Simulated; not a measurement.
# Hg4F8Cr, PBE: a self-consistent calculation at fixed positions

Program: an electronic-structure code (development build), plane waves with its own PAW datasets. The cell is a crystal's, with a point defect. It was generated, and needn't be a real material.

## Input

Lengths are in Å, energies in eV and positions fractional. Keys for the starting density, mixing and convergence are left out.

```yaml
crystal:
  lattice:
    - [-2.808657, 5.563797, 2.802502]
    - [2.824731, -2.712188, 5.481657]
    - [2.826598, 2.775507, 0.030726]
  atoms:
    - { symbol: Hg, position: [0.998751, 0.013383, 0.988692] }
    - { symbol: Hg, position: [0.992747, 0.505129, 0.522949] }
    - { symbol: Hg, position: [0.487213, 0.742717, 0.770329] }
    - { symbol: Hg, position: [0.507428, 0.259067, 0.243582] }
    - { symbol: F, position: [0.116407, 0.188625, 0.44217] }
    - { symbol: F, position: [0.117507, 0.684892, 0.933585] }
    - { symbol: F, position: [0.622406, 0.929599, 0.191977] }
    - { symbol: F, position: [0.631599, 0.45062, 0.685463] }
    - { symbol: F, position: [0.383815, 0.557052, 0.300702] }
    - { symbol: F, position: [0.379375, 0.059201, 0.816786] }
    - { symbol: F, position: [0.864356, 0.315156, 0.063213] }
    - { symbol: F, position: [0.869429, 0.822094, 0.560324] }
    - { symbol: Cr, position: [0.22246, 0.908596, 0.39657] }
kpoints:
  mp_grid: { grid: [3, 3, 5], shift: [0.0, 0.0, 0.5] }
magnetization:
  spin_polarized: false
scf:
  occupations: { method: fermi_dirac }
  lower_state_search: "off"
hamiltonian:
  pseudopotentials: { kind: paw }
  xc: pbe
basis:
  ecutwfc: 420
```

## Result

- Free energy: -65088.6197 eV per cell, -5006.8169 eV per atom (its zero depends on the PAW datasets)
- Energy extrapolated to zero smearing: -65088.4750 eV per cell
- Valence electrons: 150
- k-points at the start of the run: 23
- Spin: not polarised

Electrons near each atom are the smooth valence density's integral over a sphere (radii in Å: Hg 1.40, F 0.96, Cr 1.40). The spheres may overlap, only waves up to 11 Å⁻¹ are summed, and the values aren't ionic charges.

| Atom | Electrons |
|---|---|
| Hg 1 | 18.57 |
| Hg 2 | 18.41 |
| Hg 3 | 18.44 |
| Hg 4 | 18.44 |
| F 5 | 6.69 |
| F 6 | 6.67 |
| F 7 | 6.65 |
| F 8 | 6.66 |
| F 9 | 6.66 |
| F 10 | 6.67 |
| F 11 | 6.67 |
| F 12 | 6.67 |
| Cr 13 | 13.08 |

Long-wave Fourier components of the smooth valence density, as its integral over the cell times exp(-iG·r), in electrons:

| h k l | d, Å | Re | Im |
|---|---|---|---|
| 0 1 0 | 6.625 | 8.44 | 6.46 |
| 1 0 0 | 6.452 | 1.93 | -10.5 |
| 1 -1 0 | 5.105 | -4.37 | -10.4 |
| 1 1 0 | 4.255 | 10.9 | -10.4 |
| 0 0 1 | 3.792 | -5.68 | -3.52 |
| 1 0 1 | 3.780 | -8.71 | 10.0 |
| 0 1 1 | 3.401 | -4.49 | -10.2 |
| 1 -1 1 | 3.329 | -3.28 | 9.97 |
| 0 2 0 | 3.312 | 5.38 | 6.85 |
| 1 1 1 | 3.239 | 43.4 | -0.98 |
| 2 0 0 | 3.226 | 44.1 | -1.11 |
| 0 1 -1 | 3.191 | 41.9 | 1.14 |
| 1 -2 0 | 3.189 | 43.8 | -0.98 |
| 2 -1 0 | 3.131 | -7.65 | 1.84 |

This state isn't known to be the ground state.
